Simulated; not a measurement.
# Ag2La2Sb4, PBE0: a self-consistent calculation at fixed positions

Program: an electronic-structure code (development build), plane waves with its own PAW datasets. The cell is strained, with displaced atoms. It was generated, and needn't be a real material.

## Input

Lengths are in Å, energies in eV and positions fractional. Keys for the starting density, mixing and convergence are left out.

```yaml
crystal:
  lattice:
    - [4.324604, 0.001599, 0.000477]
    - [0.001599, 4.322965, 0.000819]
    - [0.00118, 0.002027, 10.699399]
  atoms:
    - { symbol: Ag, position: [0.75125, 0.264189, 0.992231] }
    - { symbol: Ag, position: [0.249292, 0.777322, 0.999024] }
    - { symbol: La, position: [0.272624, 0.239153, 0.742572] }
    - { symbol: La, position: [0.728152, 0.747973, 0.230072] }
    - { symbol: Sb, position: [0.255039, 0.246936, 0.328309] }
    - { symbol: Sb, position: [0.778143, 0.767632, 0.684055] }
    - { symbol: Sb, position: [0.735957, 0.250556, 0.506271] }
    - { symbol: Sb, position: [0.25634, 0.708287, 0.500692] }
kpoints:
  mp_grid: { grid: [3, 3, 1], shift: [0, 0, 0] }
magnetization:
  spin_polarized: false
scf:
  occupations: { method: fermi_dirac, width: 0.0104 }
hamiltonian:
  pseudopotentials: { kind: paw }
  xc: pbe0
basis:
  ecutwfc: 420
```

## Result

The hybrid ran on the mesh above. Its free energy and density were then corrected to a 4×4×2 mesh, by adding the change that a PBE run showed between the two meshes.

- Free energy: -53644.0622 eV per cell, -6705.5078 eV per atom (its zero depends on the PAW datasets)
- Valence electrons: 120
- k-points at the start of the run: 5
- Spin: not polarised

Electrons near each atom are the smooth valence density's integral over a sphere (radii in Å: Ag 1.40, La 1.40, Sb 1.40). The spheres may overlap, only waves up to 11 Å⁻¹ are summed, and the values aren't ionic charges.

| Atom | Electrons |
|---|---|
| Ag 1 | 17.98 |
| Ag 2 | 17.98 |
| La 3 | 8.29 |
| La 4 | 8.19 |
| Sb 5 | 13.37 |
| Sb 6 | 13.38 |
| Sb 7 | 13.33 |
| Sb 8 | 13.34 |

Long-wave Fourier components of the smooth valence density, as its integral over the cell times exp(-iG·r), in electrons:

| h k l | d, Å | Re | Im |
|---|---|---|---|
| 0 0 1 | 10.699 | -3.48 | 2.20 |
| 0 0 2 | 5.350 | 27.3 | -0.72 |
| 1 0 0 | 4.325 | -1.43 | -0.27 |
| 0 1 0 | 4.323 | 0.14 | -0.66 |
| 1 0 1 | 4.010 | -7.94 | 3.85 |
| 1 0 -1 | 4.009 | 9.76 | -0.14 |
| 0 1 1 | 4.009 | -3.34 | 3.37 |
| 0 1 -1 | 4.008 | 10.3 | 0.68 |
| 0 0 3 | 3.567 | 26.8 | 1.01 |
| 1 0 2 | 3.364 | 14.4 | -2.25 |
| 0 1 2 | 3.363 | 13.7 | -2.08 |
| 1 0 -2 | 3.363 | -15.9 | 0.11 |
| 0 1 -2 | 3.362 | -18.8 | -0.71 |
| 1 1 0 | 3.058 | 17.5 | 1.79 |

This state isn't known to be the ground state.
